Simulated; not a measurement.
# Bi2Si2O7, a composed functional: a self-consistent calculation at fixed positions

Program: an electronic-structure code (development build), plane waves with its own PAW datasets. The cell is a known structure type with other elements put in, at an estimated volume. It was generated, and needn't be a real material.

## Input

Lengths are in Å, energies in eV and positions fractional. Keys for the starting density, mixing and convergence are left out.

```yaml
crystal:
  lattice:
    - [3.388153, 4.399587, 0.0]
    - [3.388153, -4.399587, 0.0]
    - [1.07795, 0.0, -4.691533]
  atoms:
    - { symbol: Bi, position: [0.30771, 0.69229, 0.0] }
    - { symbol: Bi, position: [0.69229, 0.30771, 0.0] }
    - { symbol: Si, position: [0.2203, 0.2203, 0.5899] }
    - { symbol: Si, position: [0.7797, 0.7797, 0.4101] }
    - { symbol: O, position: [0.0, 0.0, 0.5] }
    - { symbol: O, position: [0.3902, 0.3902, 0.2823] }
    - { symbol: O, position: [0.6098, 0.6098, 0.7177] }
    - { symbol: O, position: [0.3912, 0.0784, 0.7817] }
    - { symbol: O, position: [0.9216, 0.6088, 0.2183] }
    - { symbol: O, position: [0.6088, 0.9216, 0.2183] }
    - { symbol: O, position: [0.0784, 0.3912, 0.7817] }
kpoints:
  mp_grid: { grid: [4, 4, 4], shift: [0.0, 0.0, 0.5] }
magnetization:
  spin_polarized: false
scf:
  occupations: { method: fermi_dirac }
  lower_state_search: "off"
hamiltonian:
  pseudopotentials: { kind: paw }
  xc: { exchange: r2scan, correlation: pbesol }
total_charge: -2
basis:
  ecutwfc: 500
```

## Result

- Free energy: -30103.0386 eV per cell, -2736.6399 eV per atom (its zero depends on the PAW datasets)
- Energy extrapolated to zero smearing: -30102.9978 eV per cell
- Valence electrons: 82
- k-points at the start of the run: 20
- Spin: not polarised

Electrons near each atom are the smooth valence density's integral over a sphere (radii in Å: Bi 1.40, Si 1.40, O 0.95). The spheres may overlap, only waves up to 11 Å⁻¹ are summed, and the values aren't ionic charges.

| Atom | Electrons |
|---|---|
| Bi 1 | 13.18 |
| Bi 2 | 13.18 |
| Si 3 | 6.75 |
| Si 4 | 6.75 |
| O 5 | 6.04 |
| O 6 | 5.98 |
| O 7 | 5.98 |
| O 8 | 5.94 |
| O 9 | 5.94 |
| O 10 | 5.94 |
| O 11 | 5.94 |

Long-wave Fourier components of the smooth valence density, as its integral over the cell times exp(-iG·r), in electrons:

| h k l | d, Å | Re | Im |
|---|---|---|---|
| 0 1 0 | 5.282 | -9.26 | 0.00 |
| 1 0 0 | 5.282 | -9.26 | 0.00 |
| 0 0 1 | 4.691 | 15.1 | 0.00 |
| 1 -1 0 | 4.400 | -4.49 | 0.00 |
| 0 1 1 | 3.869 | -4.28 | 0.00 |
| 1 0 1 | 3.869 | -4.28 | 0.00 |
| 1 1 0 | 3.302 | 3.19 | 0.00 |
| 0 1 -1 | 3.232 | -14.9 | 0.00 |
| 1 0 -1 | 3.232 | -14.9 | 0.00 |
| 1 -1 1 | 3.209 | -22.4 | 0.00 |
| 1 -1 -1 | 3.209 | -22.4 | 0.00 |
| 1 1 1 | 3.040 | 21.6 | 0.00 |
| 1 -2 0 | 2.681 | 8.81 | 0.00 |
| 2 -1 0 | 2.681 | 8.81 | 0.00 |

This state isn't known to be the ground state.
